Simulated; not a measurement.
# HfFeF6, LDA +U with spin-orbit coupling: a self-consistent calculation at fixed positions

Program: an electronic-structure code (development build), plane waves with its own PAW datasets. The cell is a known structure type with other elements put in, at an estimated volume. It was generated, and needn't be a real material.

## Input

Lengths are in Å, energies in eV and positions fractional. Keys for the starting density, mixing and convergence are left out.

```yaml
crystal:
  lattice:
    - [2.589111, 4.484469, 0.0]
    - [-2.589111, 4.484469, 0.0]
    - [0.0, -2.989646, 4.661884]
  atoms:
    - { symbol: Hf, position: [0.5, 0.5, 0.5] }
    - { symbol: Fe, position: [0.0, 0.0, 0.0], spin: 4, spin_axis: [0.0, -0.53983, 0.84178] }
    - { symbol: F, position: [0.2352, 0.8902, 0.7615] }
    - { symbol: F, position: [0.6361, 0.2352, 0.7615] }
    - { symbol: F, position: [0.8902, 0.6361, 0.7615] }
    - { symbol: F, position: [0.7648, 0.1098, 0.2385] }
    - { symbol: F, position: [0.3639, 0.7648, 0.2385] }
    - { symbol: F, position: [0.1098, 0.3639, 0.2385] }
kpoints:
  mp_grid: { grid: [4, 4, 4], shift: [0.0, 0.0, 0.5] }
magnetization:
  noncollinear: true
  spin_orbit: true
scf:
  occupations: { method: fermi_dirac, width: 0.0524 }
hamiltonian:
  pseudopotentials: { kind: paw_fr }
  xc: lda
  hubbard:
    projectors: all-electron-ortho-atomic
    sites: [{ species: Fe, l: d, u_eff: 1.4 }]
basis:
  ecutwfc: 420
```

## Result

- Free energy: -24683.0784 eV per cell, -3085.3848 eV per atom (its zero depends on the PAW datasets)
- Energy extrapolated to zero smearing: -24683.0783 eV per cell
- Valence electrons: 84
- k-points at the start of the run: 32
- Spin: spinor wavefunctions
- Total spin moment of the cell: about (0.0, 0.0, 4.0) μB

Electrons near each atom are the smooth valence density's integral over a sphere (radii in Å: Hf 1.40, Fe 1.40, F 0.96). The spheres may overlap, only waves up to 11 Å⁻¹ are summed, and the values aren't ionic charges. The spin moments are the program's own, under a smooth weight round each atom that overlaps its neighbours', so an atom can show some of a neighbour's spin and they needn't add up to the total.

| Atom | Electrons | Spin moment (x, y, z), μB |
|---|---|---|
| Hf 1 | 23.98 | 0.00, 0.00, 0.04 |
| Fe 2 | 16.49 | -0.01, -0.03, 3.43 |
| F 3 | 6.72 | 0.00, 0.00, 0.23 |
| F 4 | 6.72 | 0.00, 0.00, 0.23 |
| F 5 | 6.72 | 0.00, 0.00, 0.23 |
| F 6 | 6.72 | 0.00, 0.00, 0.23 |
| F 7 | 6.72 | 0.00, 0.00, 0.23 |
| F 8 | 6.72 | 0.00, 0.00, 0.23 |

Eigenvalues of the Hubbard occupation matrices (spin and orbital together):

- Fe 2 3d: 0.05 0.06 0.13 0.13 0.96 0.98 0.98 0.99 0.99 0.99

Long-wave Fourier components of the smooth valence density, as the integral over the cell of the density times exp(-iG·r), in electrons:

| h k l | d, Å | Re | Im |
|---|---|---|---|
| 0 0 1 | 4.662 | -4.90 | 0.00 |
| 0 1 0 | 4.270 | -4.80 | 0.00 |
| 1 0 0 | 4.270 | -4.80 | 0.00 |
| 1 1 -1 | 4.270 | -4.80 | 0.00 |
| 0 1 -1 | 3.775 | 36.9 | 0.00 |
| 1 0 -1 | 3.775 | 36.9 | 0.00 |
| 1 1 0 | 3.775 | 36.9 | 0.00 |
| 0 1 1 | 2.757 | 23.2 | 0.00 |
| 1 0 1 | 2.757 | 23.2 | 0.00 |
| 1 1 -2 | 2.757 | 23.2 | 0.00 |
| 1 -1 0 | 2.589 | 12.0 | 0.00 |
| 1 2 -1 | 2.589 | 12.0 | 0.00 |
| 2 1 -1 | 2.589 | 12.0 | 0.00 |
| 0 1 -2 | 2.373 | -6.09 | 0.00 |

This state isn't known to be the ground state.
